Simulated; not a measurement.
# Ag3Bi3Se6, a composed functional: a self-consistent calculation at fixed positions

Program: an electronic-structure code (development build), plane waves with its own PAW datasets. The cell is a known structure type with other elements put in, at an estimated volume, with no exact symmetry. It was generated, and needn't be a real material.

## Input

Lengths are in Å, energies in eV and positions fractional. Keys for the starting density, mixing and convergence are left out.

```yaml
crystal:
  lattice:
    - [1.95976695, 3.53085067, 0.04277567]
    - [-2.15095667, 3.64123491, -0.06278968]
    - [0.49436664, -0.05411147, 20.48349405]
  atoms:
    - { symbol: Ag, position: [0.96016, 0.987629, 0.99922] }
    - { symbol: Ag, position: [0.345057, 0.299063, 0.667433] }
    - { symbol: Ag, position: [0.750419, 0.634566, 0.332163] }
    - { symbol: Bi, position: [0.03181, 0.008577, 0.501159] }
    - { symbol: Bi, position: [0.335121, 0.357763, 0.169178] }
    - { symbol: Bi, position: [0.656282, 0.664772, 0.83861] }
    - { symbol: Se, position: [0.980179, 0.004158, 0.257659] }
    - { symbol: Se, position: [0.976404, 0.016078, 0.749598] }
    - { symbol: Se, position: [0.350197, 0.30428, 0.920235] }
    - { symbol: Se, position: [0.677343, 0.637682, 0.071138] }
    - { symbol: Se, position: [0.312254, 0.342771, 0.402322] }
    - { symbol: Se, position: [0.617882, 0.686646, 0.595758] }
kpoints:
  mp_grid: { grid: [5, 5, 1], shift: [0.0, 0.5, 0.0] }
magnetization:
  spin_polarized: false
scf:
  occupations: { method: fermi_dirac }
  lower_state_search: "off"
hamiltonian:
  pseudopotentials: { kind: paw }
  xc: { exchange: rpbe, correlation: lda }
basis:
  ecutwfc: 420
```

## Result

- Free energy: -93569.0765 eV per cell, -7797.4230 eV per atom (its zero depends on the PAW datasets)
- Energy extrapolated to zero smearing: -93569.0740 eV per cell
- Valence electrons: 198
- k-points at the start of the run: 13
- Spin: not polarised

Electrons near each atom are the smooth valence density's integral over a sphere (radii in Å: Ag 1.40, Bi 1.40, Se 1.40). The spheres may overlap, only waves up to 11 Å⁻¹ are summed, and the values aren't ionic charges.

| Atom | Electrons |
|---|---|
| Ag 1 | 17.97 |
| Ag 2 | 17.96 |
| Ag 3 | 18.07 |
| Bi 4 | 12.64 |
| Bi 5 | 12.65 |
| Bi 6 | 12.68 |
| Se 7 | 15.04 |
| Se 8 | 15.01 |
| Se 9 | 15.07 |
| Se 10 | 15.00 |
| Se 11 | 15.04 |
| Se 12 | 15.01 |

Long-wave Fourier components of the smooth valence density, as the integral over the cell of the density times exp(-iG·r), in electrons:

| h k l | d, Å | Re | Im |
|---|---|---|---|
| 0 0 1 | 20.464 | 1.79 | 0.44 |
| 0 0 2 | 10.232 | -2.02 | 3.09 |
| 0 0 3 | 6.821 | 27.6 | 2.81 |
| 0 0 4 | 5.116 | -2.30 | -2.89 |
| 0 0 5 | 4.093 | 2.48 | -1.88 |
| 0 1 0 | 3.645 | 0.06 | -4.30 |
| 0 1 -1 | 3.617 | -1.73 | -7.13 |
| 1 1 0 | 3.582 | -2.62 | 3.62 |
| 0 1 1 | 3.560 | 10.5 | 9.28 |
| 1 1 -1 | 3.531 | 8.25 | 3.88 |
| 1 1 1 | 3.526 | 8.26 | 7.30 |
| 0 1 -2 | 3.484 | -2.73 | 5.76 |
| 1 0 0 | 3.481 | 2.96 | 5.14 |
| 1 0 1 | 3.455 | 10.1 | -2.70 |

This state isn't known to be the ground state.
